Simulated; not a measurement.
# C4O4, PBE: a self-consistent calculation at fixed positions

Program: an electronic-structure code (development build), plane waves with its own PAW datasets. The cell is strained, with displaced atoms. It was generated, and needn't be a real material.

## Input

Lengths are in Å, energies in eV and positions fractional. Keys for the starting density, mixing and convergence are left out.

```yaml
crystal:
  lattice:
    - [5.60517474, -0.04307832, 0.01974552]
    - [-0.04307832, 5.67356757, 0.10269307]
    - [0.01974552, 0.10269307, 5.89934588]
  atoms:
    - { symbol: C, position: [0.95892101, 0.95727892, 0.95725447] }
    - { symbol: C, position: [0.5422314, 0.04194418, 0.4589337] }
    - { symbol: C, position: [0.46059042, 0.54174016, 0.04155437] }
    - { symbol: C, position: [0.03973494, 0.45880544, 0.54326165] }
    - { symbol: O, position: [0.06994904, 0.06894998, 0.06824517] }
    - { symbol: O, position: [0.43039849, 0.9349346, 0.57111314] }
    - { symbol: O, position: [0.56638471, 0.43171778, 0.93510316] }
    - { symbol: O, position: [0.93367523, 0.5712862, 0.42925514] }
kpoints:
  mp_grid: { grid: [3, 3, 3], shift: [0.5, 0.5, 0.5] }
magnetization:
  spin_polarized: false
scf:
  occupations: { method: fermi_dirac }
  lower_state_search: "off"
hamiltonian:
  pseudopotentials: { kind: paw }
  xc: pbe
basis:
  ecutwfc: 420
```

## Result

- Free energy: -3265.9741 eV per cell, -408.2468 eV per atom (its zero depends on the PAW datasets)
- Energy extrapolated to zero smearing: -3265.9741 eV per cell
- Valence electrons: 40
- k-points at the start of the run: 14
- Spin: not polarised

Electrons near each atom are the smooth valence density's integral over a sphere (radii in Å: C 1.06, O 0.95). The spheres may overlap, only waves up to 11 Å⁻¹ are summed, and the values aren't ionic charges.

| Atom | Electrons |
|---|---|
| C 1 | 4.84 |
| C 2 | 5.07 |
| C 3 | 5.03 |
| C 4 | 4.95 |
| O 5 | 6.02 |
| O 6 | 6.11 |
| O 7 | 6.09 |
| O 8 | 6.06 |

Long-wave Fourier components of the smooth valence density, as its integral over the cell times exp(-iG·r), in electrons:

| h k l | d, Å | Re | Im |
|---|---|---|---|
| 0 0 1 | 5.896 | 0.13 | -0.04 |
| 0 1 0 | 5.670 | 0.07 | -0.01 |
| 1 0 0 | 5.605 | 0.00 | -0.13 |
| 0 1 1 | 4.162 | -0.13 | -4.38 |
| 1 0 1 | 4.077 | -0.03 | -4.63 |
| 1 0 -1 | 4.048 | -0.27 | 4.58 |
| 1 -1 0 | 4.017 | 0.06 | -4.83 |
| 0 1 -1 | 4.016 | -0.17 | -4.79 |
| 1 1 0 | 3.956 | -0.09 | -4.42 |
| 1 -1 -1 | 3.351 | 22.6 | 1.19 |
| 1 1 1 | 3.331 | 22.4 | 0.71 |
| 1 -1 1 | 3.289 | 22.1 | -1.04 |
| 1 1 -1 | 3.240 | 21.9 | -1.11 |
| 0 0 2 | 2.948 | 18.2 | -0.16 |

This state isn't known to be the ground state.
